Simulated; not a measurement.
# Yb3Pd3Tl3, PBEsol: a self-consistent calculation at fixed positions

Program: an electronic-structure code (development build), plane waves with its own PAW datasets. The cell is strained, with displaced atoms. It was generated, and needn't be a real material.

## Input

Lengths are in Å, energies in eV and positions fractional. Keys for the starting density, mixing and convergence are left out.

```yaml
crystal:
  lattice:
    - [3.848157, 6.718855, 0.019478]
    - [-3.648564, 6.60362, -0.033947]
    - [0.026986, -0.004219, 3.755103]
  atoms:
    - { symbol: Yb, position: [0.556872, 0.446054, 0.45204] }
    - { symbol: Yb, position: [0.414269, 0.992473, 0.571607] }
    - { symbol: Yb, position: [0.98902, 0.577152, 0.449843] }
    - { symbol: Pd, position: [0.993862, 0.010965, 0.433124] }
    - { symbol: Pd, position: [0.354113, 0.304866, 0.03024] }
    - { symbol: Pd, position: [0.686816, 0.684002, 0.003755] }
    - { symbol: Tl, position: [0.252972, 0.724846, 0.974177] }
    - { symbol: Tl, position: [0.739249, 0.987951, 0.066896] }
    - { symbol: Tl, position: [0.994251, 0.264116, 0.949523] }
kpoints:
  mp_grid: { grid: [3, 3, 5], shift: [0.0, 0.5, 0.0] }
magnetization:
  spin_polarized: false
scf:
  occupations: { method: fermi_dirac }
  lower_state_search: "off"
hamiltonian:
  pseudopotentials: { kind: paw }
  xc: pbesol
basis:
  ecutwfc: 420
```

## Result

- Free energy: -95640.6062 eV per cell, -10626.7340 eV per atom (its zero depends on the PAW datasets)
- Energy extrapolated to zero smearing: -95640.4179 eV per cell
- Valence electrons: 165
- k-points at the start of the run: 23
- Spin: not polarised

Electrons near each atom are the smooth valence density's integral over a sphere (radii in Å: Yb 1.40, Pd 1.40, Tl 1.40). The spheres may overlap, only waves up to 11 Å⁻¹ are summed, and the values aren't ionic charges.

| Atom | Electrons |
|---|---|
| Yb 1 | 22.12 |
| Yb 2 | 22.16 |
| Yb 3 | 22.17 |
| Pd 4 | 17.49 |
| Pd 5 | 17.42 |
| Pd 6 | 17.53 |
| Tl 7 | 11.52 |
| Tl 8 | 11.62 |
| Tl 9 | 11.52 |

Long-wave Fourier components of the smooth valence density, as its integral over the cell times exp(-iG·r), in electrons:

| h k l | d, Å | Re | Im |
|---|---|---|---|
| 1 1 0 | 6.659 | -11.2 | -0.79 |
| 1 0 0 | 6.617 | -7.07 | 1.05 |
| 0 1 0 | 6.448 | -5.45 | 3.12 |
| 2 1 0 | 3.871 | 5.84 | 4.95 |
| 1 2 0 | 3.769 | 5.78 | -16.4 |
| 0 0 1 | 3.755 | -13.0 | -11.1 |
| 1 -1 0 | 3.747 | 12.7 | -14.7 |
| 2 2 0 | 3.329 | 35.0 | 3.65 |
| 2 0 0 | 3.309 | 31.4 | 10.3 |
| 1 0 1 | 3.282 | 4.15 | -5.91 |
| 1 1 -1 | 3.274 | -22.2 | 13.2 |
| 1 1 1 | 3.267 | 3.98 | -4.02 |
| 0 1 -1 | 3.264 | -0.43 | -10.9 |
| 1 0 -1 | 3.250 | -13.4 | 10.1 |

This state isn't known to be the ground state.
